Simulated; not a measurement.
# Sc4O6, a composed functional: a self-consistent calculation at fixed positions

Program: an electronic-structure code (development build), plane waves with its own PAW datasets. The cell is a known structure type with other elements put in, at an estimated volume. It was generated, and needn't be a real material.

## Input

Lengths are in Å, energies in eV and positions fractional. Keys for the starting density, mixing and convergence are left out.

```yaml
crystal:
  lattice:
    - [5.154933, 0.0, 0.0]
    - [-2.577466, 4.464311, 0.0]
    - [-2.577466, 1.488104, 4.757526]
  atoms:
    - { symbol: Sc, position: [0.3452, 0.6548, 0.0356] }
    - { symbol: Sc, position: [0.1548, 0.8452, 0.4644] }
    - { symbol: Sc, position: [0.6548, 0.3452, 0.9644] }
    - { symbol: Sc, position: [0.8452, 0.1548, 0.5356] }
    - { symbol: O, position: [0.5669, 0.75, 0.75] }
    - { symbol: O, position: [0.25, 0.0669, 0.75] }
    - { symbol: O, position: [0.9331, 0.4331, 0.75] }
    - { symbol: O, position: [0.4331, 0.25, 0.25] }
    - { symbol: O, position: [0.75, 0.9331, 0.25] }
    - { symbol: O, position: [0.0669, 0.5669, 0.25] }
kpoints:
  mp_grid: { grid: [3, 3, 2], shift: [0, 0, 0] }
magnetization:
  spin_polarized: false
scf:
  occupations: { method: fermi_dirac }
hamiltonian:
  pseudopotentials: { kind: paw }
  xc:
    exchange: pbe
    correlation: pbe
    exx: { coeff: 0.389, omega: 0.264 }
basis:
  ecutwfc: 420
```

## Result

The hybrid ran on the mesh above. Its free energy and density were then corrected to a 4×4×4 mesh, by adding the change that a PBE run showed between the two meshes.

- Free energy: -11968.4781 eV per cell, -1196.8478 eV per atom (its zero depends on the PAW datasets)
- Valence electrons: 80
- k-points at the start of the run: 8
- Spin: not polarised

Electrons near each atom are the smooth valence density's integral over a sphere (radii in Å: Sc 1.40, O 0.95). The spheres may overlap, only waves up to 11 Å⁻¹ are summed, and the values aren't ionic charges.

| Atom | Electrons |
|---|---|
| Sc 1 | 10.21 |
| Sc 2 | 10.21 |
| Sc 3 | 10.21 |
| Sc 4 | 10.21 |
| O 5 | 5.87 |
| O 6 | 5.87 |
| O 7 | 5.87 |
| O 8 | 5.87 |
| O 9 | 5.87 |
| O 10 | 5.87 |

Long-wave Fourier components of the smooth valence density, as the integral over the cell of the density times exp(-iG·r), in electrons:

| h k l | d, Å | Re | Im |
|---|---|---|---|
| 0 1 1 | 3.785 | -12.7 | 0.00 |
| 1 0 -1 | 3.785 | -12.7 | 0.00 |
| 1 -1 0 | 3.785 | -12.7 | 0.00 |
| 0 1 -1 | 2.787 | -15.5 | 0.00 |
| 1 0 1 | 2.787 | -15.5 | 0.00 |
| 1 -1 -2 | 2.787 | -15.5 | 0.00 |
| 1 1 0 | 2.578 | 9.64 | 0.00 |
| 1 -2 -1 | 2.578 | 9.64 | 0.00 |
| 2 -1 -1 | 2.578 | 9.64 | 0.00 |
| 0 0 2 | 2.379 | -4.68 | 0.00 |
| 1 1 1 | 2.266 | 18.6 | 0.00 |
| 1 -2 0 | 2.266 | 18.6 | 0.00 |
| 1 -2 -2 | 2.266 | -18.6 | 0.00 |
| 2 -1 0 | 2.266 | -18.6 | 0.00 |

This state isn't known to be the ground state.
